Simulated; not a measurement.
# Yb2V2Mn4, r2SCAN: a self-consistent calculation at fixed positions

Program: an electronic-structure code (development build), plane waves with its own PAW datasets. The cell is a known structure type with other elements put in, at an estimated volume. It was generated, and needn't be a real material.

## Input

Lengths are in Å, energies in eV and positions fractional. Keys for the starting density, mixing and convergence are left out.

```yaml
crystal:
  lattice:
    - [4.05438266, 0.0, 0.0]
    - [2.02719133, -4.96185727, 0.0]
    - [0.0, 0.0, -6.8479553]
  atoms:
    - { symbol: Yb, position: [0.4359, 0.1282, 0.75] }
    - { symbol: Yb, position: [0.5641, 0.8718, 0.25] }
    - { symbol: V, position: [0.7144, 0.5712, 0.75] }
    - { symbol: V, position: [0.2856, 0.4288, 0.25] }
    - { symbol: Mn, position: [0.151, 0.698, 0.946] }
    - { symbol: Mn, position: [0.849, 0.302, 0.446] }
    - { symbol: Mn, position: [0.849, 0.302, 0.054] }
    - { symbol: Mn, position: [0.151, 0.698, 0.554] }
kpoints:
  mp_grid: { grid: [5, 4, 3], shift: [0.0, 0.5, 0.0] }
magnetization:
  spin_polarized: true
scf:
  occupations: { method: fermi_dirac }
hamiltonian:
  pseudopotentials: { kind: paw }
  xc: r2scan
basis:
  ecutwfc: 500
```

## Result

- Free energy: -49060.6422 eV per cell, -6132.5803 eV per atom (its zero depends on the PAW datasets)
- Energy extrapolated to zero smearing: -49060.4697 eV per cell
- Valence electrons: 134
- k-points at the start of the run: 20
- Spin: collinear
- Total spin moment of the cell: about 8.8 μB

Electrons near each atom are the smooth valence density's integral over a sphere (radii in Å: Yb 1.40, V 1.40, Mn 1.40). The spheres may overlap, only waves up to 11 Å⁻¹ are summed, and the values aren't ionic charges. The spin moments are the program's own, from other spheres that don't overlap.

| Atom | Electrons | Spin moment, μB |
|---|---|---|
| Yb 1 | 22.15 | 0.14 |
| Yb 2 | 22.15 | 0.14 |
| V 3 | 12.51 | -2.08 |
| V 4 | 12.51 | -2.08 |
| Mn 5 | 14.47 | 3.35 |
| Mn 6 | 14.47 | 3.35 |
| Mn 7 | 14.47 | 3.35 |
| Mn 8 | 14.47 | 3.35 |

Long-wave Fourier components of the smooth valence density, as its integral over the cell times exp(-iG·r), in electrons:

| h k l | d, Å | Re | Im |
|---|---|---|---|
| 0 1 0 | 4.962 | -8.01 | 0.00 |
| 0 1 1 | 4.018 | 3.56 | 0.00 |
| 0 1 -1 | 4.018 | -3.56 | 0.00 |
| 1 0 0 | 3.753 | -11.0 | 0.00 |
| 1 1 0 | 3.753 | -11.0 | 0.00 |
| 0 0 2 | 3.424 | -18.9 | 0.00 |
| 1 0 1 | 3.291 | 8.05 | 0.00 |
| 1 0 -1 | 3.291 | -8.05 | 0.00 |
| 1 1 1 | 3.291 | -8.05 | 0.00 |
| 1 1 -1 | 3.291 | 8.05 | 0.00 |
| 0 1 2 | 2.818 | -17.6 | 0.00 |
| 0 1 -2 | 2.818 | -17.6 | 0.00 |
| 1 2 0 | 2.563 | -37.0 | 0.00 |
| 1 -1 0 | 2.563 | -37.0 | 0.00 |

This state isn't known to be the ground state.
